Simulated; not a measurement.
# La4Hg2Zn10, r2SCAN: a self-consistent calculation at fixed positions

Program: an electronic-structure code (development build), plane waves with its own PAW datasets. The cell is a known structure type with other elements put in, at an estimated volume. It was generated, and needn't be a real material.

## Input

Lengths are in Å, energies in eV and positions fractional. Keys for the starting density, mixing and convergence are left out.

```yaml
crystal:
  lattice:
    - [4.548743, 0.0, 0.0]
    - [2.274372, -8.372715, 0.0]
    - [0.0, 0.0, -9.130072]
  atoms:
    - { symbol: La, position: [0.79365, 0.4127, 0.75] }
    - { symbol: La, position: [0.20635, 0.5873, 0.25] }
    - { symbol: La, position: [0.0, 0.0, 0.0] }
    - { symbol: La, position: [0.0, 0.0, 0.5] }
    - { symbol: Hg, position: [0.44323, 0.11354, 0.75] }
    - { symbol: Hg, position: [0.55677, 0.88646, 0.25] }
    - { symbol: Zn, position: [0.18519, 0.62962, 0.89132] }
    - { symbol: Zn, position: [0.81481, 0.37038, 0.39132] }
    - { symbol: Zn, position: [0.81481, 0.37038, 0.10868] }
    - { symbol: Zn, position: [0.18519, 0.62962, 0.60868] }
    - { symbol: Zn, position: [0.3441, 0.3118, 0.98482] }
    - { symbol: Zn, position: [0.6559, 0.6882, 0.48482] }
    - { symbol: Zn, position: [0.6559, 0.6882, 0.01518] }
    - { symbol: Zn, position: [0.3441, 0.3118, 0.51518] }
    - { symbol: Zn, position: [0.60207, 0.79586, 0.75] }
    - { symbol: Zn, position: [0.39793, 0.20414, 0.25] }
kpoints:
  mp_grid: { grid: [4, 2, 2], shift: [0.5, 0.5, 0.0] }
magnetization:
  spin_polarized: false
scf:
  occupations: { method: fermi_dirac, width: 0.0154 }
  lower_state_search: "off"
hamiltonian:
  pseudopotentials: { kind: paw }
  xc: r2scan
basis:
  ecutwfc: 500
```

## Result

- Free energy: -85977.4444 eV per cell, -5373.5903 eV per atom (its zero depends on the PAW datasets)
- Energy extrapolated to zero smearing: -85977.4351 eV per cell
- Valence electrons: 204
- k-points at the start of the run: 8
- Spin: not polarised

Electrons near each atom are the smooth valence density's integral over a sphere (radii in Å: La 1.40, Hg 1.40, Zn 1.40). The spheres may overlap, only waves up to 11 Å⁻¹ are summed, and the values aren't ionic charges.

| Atom | Electrons |
|---|---|
| La 1 | 8.21 |
| La 2 | 8.21 |
| La 3 | 8.07 |
| La 4 | 8.07 |
| Hg 5 | 18.75 |
| Hg 6 | 18.75 |
| Zn 7 | 11.34 |
| Zn 8 | 11.34 |
| Zn 9 | 11.34 |
| Zn 10 | 11.34 |
| Zn 11 | 11.35 |
| Zn 12 | 11.35 |
| Zn 13 | 11.35 |
| Zn 14 | 11.35 |
| Zn 15 | 11.23 |
| Zn 16 | 11.23 |

Long-wave Fourier components of the smooth valence density, as its integral over the cell times exp(-iG·r), in electrons:

| h k l | d, Å | Re | Im |
|---|---|---|---|
| 0 1 0 | 8.373 | -11.0 | 0.00 |
| 0 1 1 | 6.171 | -5.12 | 0.00 |
| 0 1 -1 | 6.171 | 5.12 | 0.00 |
| 0 0 2 | 4.565 | -4.55 | 0.00 |
| 1 0 0 | 4.390 | -35.8 | 0.00 |
| 1 1 0 | 4.390 | -35.8 | 0.00 |
| 0 2 0 | 4.186 | -24.5 | 0.00 |
| 0 1 2 | 4.008 | -26.4 | 0.00 |
| 0 1 -2 | 4.008 | -26.4 | 0.00 |
| 1 0 1 | 3.956 | 13.2 | 0.00 |
| 1 0 -1 | 3.956 | -13.2 | 0.00 |
| 1 1 1 | 3.956 | -13.2 | 0.00 |
| 1 1 -1 | 3.956 | 13.2 | 0.00 |
| 0 2 1 | 3.805 | 30.4 | 0.00 |

This state isn't known to be the ground state.
